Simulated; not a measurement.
# O4Re2Br5, PBE: a self-consistent calculation at fixed positions

Program: an electronic-structure code (development build), plane waves with its own PAW datasets. The cell is disordered. It was generated, and needn't be a real material.

## Input

Lengths are in Å, energies in eV and positions fractional. Keys for the starting density, mixing and convergence are left out.

```yaml
crystal:
  lattice:
    - [5.644388, 1.281782, 0.644625]
    - [0.226464, 6.933888, 0.372608]
    - [-0.883684, 0.198293, 7.379232]
  atoms:
    - { symbol: O, position: [0.951578, 0.525156, 0.952773] }
    - { symbol: Re, position: [0.044652, 0.179434, 0.717806] }
    - { symbol: Br, position: [0.10297, 0.806297, 0.124235] }
    - { symbol: Br, position: [0.635587, 0.692278, 0.207574] }
    - { symbol: Br, position: [0.561424, 0.121227, 0.497725] }
    - { symbol: O, position: [0.739059, 0.929105, 0.877036] }
    - { symbol: Br, position: [0.756173, 0.664744, 0.619354] }
    - { symbol: O, position: [0.206408, 0.746206, 0.66044] }
    - { symbol: O, position: [0.27966, 0.423235, 0.276584] }
    - { symbol: Re, position: [0.475989, 0.404209, 0.907134] }
    - { symbol: Br, position: [0.919199, 0.245081, 0.224678] }
kpoints:
  mp_grid: { grid: [3, 3, 3], shift: [0.5, 0.0, 0.0] }
magnetization:
  spin_polarized: false
scf:
  occupations: { method: fermi_dirac }
  lower_state_search: "off"
hamiltonian:
  pseudopotentials: { kind: paw }
  xc: pbe
basis:
  ecutwfc: 420
```

## Result

- Free energy: -37888.3070 eV per cell, -3444.3915 eV per atom (its zero depends on the PAW datasets)
- Energy extrapolated to zero smearing: -37887.9124 eV per cell
- Valence electrons: 89
- k-points at the start of the run: 14
- Spin: not polarised

Electrons near each atom are the smooth valence density's integral over a sphere (radii in Å: O 0.95, Re 1.40, Br 1.40). The spheres may overlap, only waves up to 11 Å⁻¹ are summed, and the values aren't ionic charges.

| Atom | Electrons |
|---|---|
| O 1 | 5.19 |
| Re 2 | 12.67 |
| Br 3 | 5.68 |
| Br 4 | 5.75 |
| Br 5 | 5.75 |
| O 6 | 5.17 |
| Br 7 | 5.66 |
| O 8 | 5.17 |
| O 9 | 5.17 |
| Re 10 | 12.63 |
| Br 11 | 5.73 |

Long-wave Fourier components of the smooth valence density, as its integral over the cell times exp(-iG·r), in electrons:

| h k l | d, Å | Re | Im |
|---|---|---|---|
| 0 0 1 | 7.412 | 10.3 | 13.2 |
| 0 1 0 | 6.693 | -9.36 | -6.49 |
| 1 0 0 | 5.627 | 5.64 | 1.91 |
| 0 1 1 | 5.173 | -5.78 | 5.36 |
| 1 1 0 | 4.987 | 3.91 | 3.37 |
| 0 1 -1 | 4.784 | -15.0 | -4.02 |
| 1 0 -1 | 4.525 | -0.09 | -2.02 |
| 1 0 1 | 4.440 | -1.16 | 6.61 |
| 1 1 1 | 4.218 | 6.50 | 9.44 |
| 1 1 -1 | 4.061 | 1.09 | 3.44 |
| 1 -1 0 | 3.846 | 11.3 | 5.72 |
| 0 0 2 | 3.706 | -10.4 | -0.52 |
| 1 -1 -1 | 3.499 | 5.14 | -7.27 |
| 0 1 2 | 3.356 | 7.48 | -2.15 |

This state isn't known to be the ground state.
